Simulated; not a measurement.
# Sn4Pd4Gd4, r2SCAN: a self-consistent calculation at fixed positions

Program: an electronic-structure code (development build), plane waves with its own PAW datasets. The cell is strained, with displaced atoms. It was generated, and needn't be a real material.

## Input

Lengths are in Å, energies in eV and positions fractional. Keys for the starting density, mixing and convergence are left out.

```yaml
crystal:
  lattice:
    - [7.33655, 0.1254, -0.067731]
    - [0.079659, 4.627954, -0.03366]
    - [-0.073996, -0.057889, 8.119125]
  atoms:
    - { symbol: Sn, position: [0.306782, 0.26158, 0.39275] }
    - { symbol: Sn, position: [0.214737, 0.759469, 0.897623] }
    - { symbol: Sn, position: [0.801128, 0.274283, 0.106336] }
    - { symbol: Sn, position: [0.695428, 0.776824, 0.588344] }
    - { symbol: Pd, position: [0.20302, 0.255831, 0.083266] }
    - { symbol: Pd, position: [0.316304, 0.783777, 0.587125] }
    - { symbol: Pd, position: [0.717669, 0.213471, 0.420499] }
    - { symbol: Pd, position: [0.818221, 0.79526, 0.926442] }
    - { symbol: Gd, position: [0.004524, 0.245303, 0.715063] }
    - { symbol: Gd, position: [0.484903, 0.80361, 0.182338] }
    - { symbol: Gd, position: [0.491399, 0.226886, 0.811104] }
    - { symbol: Gd, position: [0.986844, 0.758079, 0.307169] }
kpoints:
  mp_grid: { grid: [3, 4, 3], shift: [0.5, 0.5, 0.5] }
magnetization:
  spin_polarized: false
scf:
  occupations: { method: fermi_dirac }
  lower_state_search: standard
hamiltonian:
  pseudopotentials: { kind: paw }
  xc: r2scan
basis:
  ecutwfc: 500
```

## Result

- Free energy: -89460.7358 eV per cell, -7455.0613 eV per atom (its zero depends on the PAW datasets)
- Energy extrapolated to zero smearing: -89460.4343 eV per cell
- Valence electrons: 200
- k-points at the start of the run: 18
- Spin: not polarised

Electrons near each atom are the smooth valence density's integral over a sphere (radii in Å: Sn 1.40, Pd 1.40, Gd 1.40). The spheres may overlap, only waves up to 11 Å⁻¹ are summed, and the values aren't ionic charges.

| Atom | Electrons |
|---|---|
| Sn 1 | 12.38 |
| Sn 2 | 12.49 |
| Sn 3 | 12.43 |
| Sn 4 | 12.44 |
| Pd 5 | 17.40 |
| Pd 6 | 17.36 |
| Pd 7 | 17.44 |
| Pd 8 | 17.33 |
| Gd 9 | 15.80 |
| Gd 10 | 15.85 |
| Gd 11 | 15.83 |
| Gd 12 | 15.82 |

Long-wave Fourier components of the smooth valence density, as its integral over the cell times exp(-iG·r), in electrons:

| h k l | d, Å | Re | Im |
|---|---|---|---|
| 0 0 1 | 8.117 | 3.51 | -0.78 |
| 1 0 0 | 7.332 | -0.19 | -1.51 |
| 1 0 -1 | 5.491 | 6.30 | -2.83 |
| 1 0 1 | 5.393 | 12.4 | -4.97 |
| 0 1 0 | 4.626 | 18.0 | -1.16 |
| 0 0 2 | 4.059 | 2.21 | 1.36 |
| 0 1 -1 | 4.043 | 1.29 | -3.96 |
| 0 1 1 | 3.995 | -4.68 | 0.67 |
| 1 1 0 | 3.974 | -6.30 | 2.80 |
| 1 -1 0 | 3.853 | -5.76 | 5.65 |
| 2 0 0 | 3.666 | -23.9 | 14.2 |
| 1 1 -1 | 3.600 | -15.5 | -2.64 |
| 1 0 -2 | 3.578 | 6.51 | -1.11 |
| 1 1 1 | 3.539 | -10.8 | 4.13 |

This state isn't known to be the ground state.
